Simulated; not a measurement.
# TiC, PBE: a self-consistent calculation at fixed positions

Program: an electronic-structure code (development build), plane waves with its own PAW datasets. The cell is a known structure type with other elements put in, then strained and with its atoms displaced. It was generated, and needn't be a real material.

## Input

Lengths are in Å, energies in eV and positions fractional. Keys for the starting density, mixing and convergence are left out.

```yaml
crystal:
  lattice:
    - [1.336388, 2.390899, -0.037503]
    - [-1.398452, 2.426731, 0.000411]
    - [-0.03698, -0.020887, 2.718378]
  atoms:
    - { symbol: Ti, position: [0.988221, 0.991537, 0.972096] }
    - { symbol: C, position: [0.697463, 0.65211, 0.417371] }
kpoints:
  mp_grid: { grid: [8, 7, 7], shift: [0.0, 0.0, 0.0] }
magnetization:
  spin_polarized: false
scf:
  occupations: { method: cold, width: 0.028 }
  lower_state_search: "off"
hamiltonian:
  pseudopotentials: { kind: paw }
  xc: pbe
basis:
  ecutwfc: 420
```

## Result

- Free energy: -2750.1282 eV per cell, -1375.0641 eV per atom (its zero depends on the PAW datasets)
- Energy extrapolated to zero smearing: -2750.1282 eV per cell
- Valence electrons: 16
- k-points at the start of the run: 197
- Spin: not polarised

Electrons near each atom are the smooth valence density's integral over a sphere (radii in Å: Ti 1.40, C 1.06). The spheres may overlap, only waves up to 11 Å⁻¹ are summed, and the values aren't ionic charges.

| Atom | Electrons |
|---|---|
| Ti 1 | 12.16 |
| C 2 | 4.12 |

Long-wave Fourier components of the smooth valence density, as its integral over the cell times exp(-iG·r), in electrons:

| h k l | d, Å | Re | Im |
|---|---|---|---|
| 0 0 1 | 2.717 | 4.67 | 0.02 |
| 1 1 0 | 2.408 | 4.93 | -0.76 |
| 0 1 0 | 2.405 | 4.99 | 1.88 |
| 1 0 0 | 2.351 | 5.36 | 2.18 |
| 1 1 -1 | 1.817 | 5.08 | 0.07 |
| 0 1 1 | 1.816 | 4.97 | 0.64 |
| 1 0 -1 | 1.806 | 3.98 | -1.33 |
| 1 1 1 | 1.788 | 4.04 | 2.07 |
| 0 1 -1 | 1.786 | 4.16 | -1.35 |
| 1 0 1 | 1.751 | 4.51 | 0.50 |
| 1 2 0 | 1.400 | 2.83 | 0.45 |
| 2 1 0 | 1.369 | 2.65 | 0.40 |
| 1 -1 0 | 1.367 | 2.71 | -0.03 |
| 0 0 2 | 1.359 | 2.28 | 1.02 |

This state isn't known to be the ground state.
